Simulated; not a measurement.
# In2GeTeO6, r2SCAN: a self-consistent calculation at fixed positions

Program: an electronic-structure code (development build), plane waves with its own PAW datasets. The cell is a known structure type with other elements put in, then strained and with its atoms displaced. It was generated, and needn't be a real material.

## Input

Lengths are in Å, energies in eV and positions fractional. Keys for the starting density, mixing and convergence are left out.

```yaml
crystal:
  lattice:
    - [2.538396, 4.677515, 0.061402]
    - [-2.736942, 4.792146, 0.096912]
    - [0.032219, -3.069134, 4.775065]
  atoms:
    - { symbol: In, position: [0.305011, 0.303075, 0.912992] }
    - { symbol: In, position: [0.031855, 0.031238, 0.095044] }
    - { symbol: Ge, position: [0.511321, 0.505, 0.519786] }
    - { symbol: Te, position: [0.828971, 0.819483, 0.479975] }
    - { symbol: O, position: [0.872273, 0.623084, 0.72213] }
    - { symbol: O, position: [0.235575, 0.883896, 0.732116] }
    - { symbol: O, position: [0.615959, 0.224589, 0.718278] }
    - { symbol: O, position: [0.104042, 0.462095, 0.281136] }
    - { symbol: O, position: [0.715972, 0.108974, 0.277082] }
    - { symbol: O, position: [0.454759, 0.720307, 0.286816] }
kpoints:
  mp_grid: { grid: [4, 4, 4], shift: [0.0, 0.0, 0.0] }
magnetization:
  spin_polarized: false
scf:
  occupations: { method: tetrahedron }
  lower_state_search: "off"
hamiltonian:
  pseudopotentials: { kind: paw }
  xc: r2scan
basis:
  ecutwfc: 500
```

## Result

- Free energy: -25925.3146 eV per cell, -2592.5315 eV per atom (its zero depends on the PAW datasets)
- Valence electrons: 92
- k-points at the start of the run: 36
- Spin: not polarised

Electrons near each atom are the smooth valence density's integral over a sphere (radii in Å: In 1.40, Ge 1.40, Te 1.40, O 0.95). The spheres may overlap, only waves up to 11 Å⁻¹ are summed, and the values aren't ionic charges.

| Atom | Electrons |
|---|---|
| In 1 | 11.50 |
| In 2 | 11.59 |
| Ge 3 | 13.61 |
| Te 4 | 14.89 |
| O 5 | 5.81 |
| O 6 | 5.75 |
| O 7 | 5.80 |
| O 8 | 5.82 |
| O 9 | 5.80 |
| O 10 | 5.81 |

Long-wave Fourier components of the smooth valence density, as its integral over the cell times exp(-iG·r), in electrons:

| h k l | d, Å | Re | Im |
|---|---|---|---|
| 0 0 1 | 4.825 | -12.6 | -0.44 |
| 0 1 0 | 4.499 | -0.89 | 2.70 |
| 1 1 -1 | 4.451 | -0.86 | -1.68 |
| 1 0 0 | 4.325 | -1.24 | 2.74 |
| 1 1 0 | 4.023 | 6.87 | 12.9 |
| 0 1 -1 | 3.886 | 8.17 | -13.8 |
| 1 0 -1 | 3.827 | 7.59 | -13.2 |
| 0 1 1 | 2.905 | 12.4 | -20.2 |
| 1 0 1 | 2.834 | 11.6 | -20.9 |
| 1 1 -2 | 2.828 | 10.7 | 19.5 |
| 1 2 -1 | 2.758 | 19.5 | 0.83 |
| 2 1 -1 | 2.657 | 19.1 | -0.26 |
| 1 -1 0 | 2.636 | 18.7 | -1.05 |
| 1 1 1 | 2.508 | -4.66 | -7.58 |

This state isn't known to be the ground state.
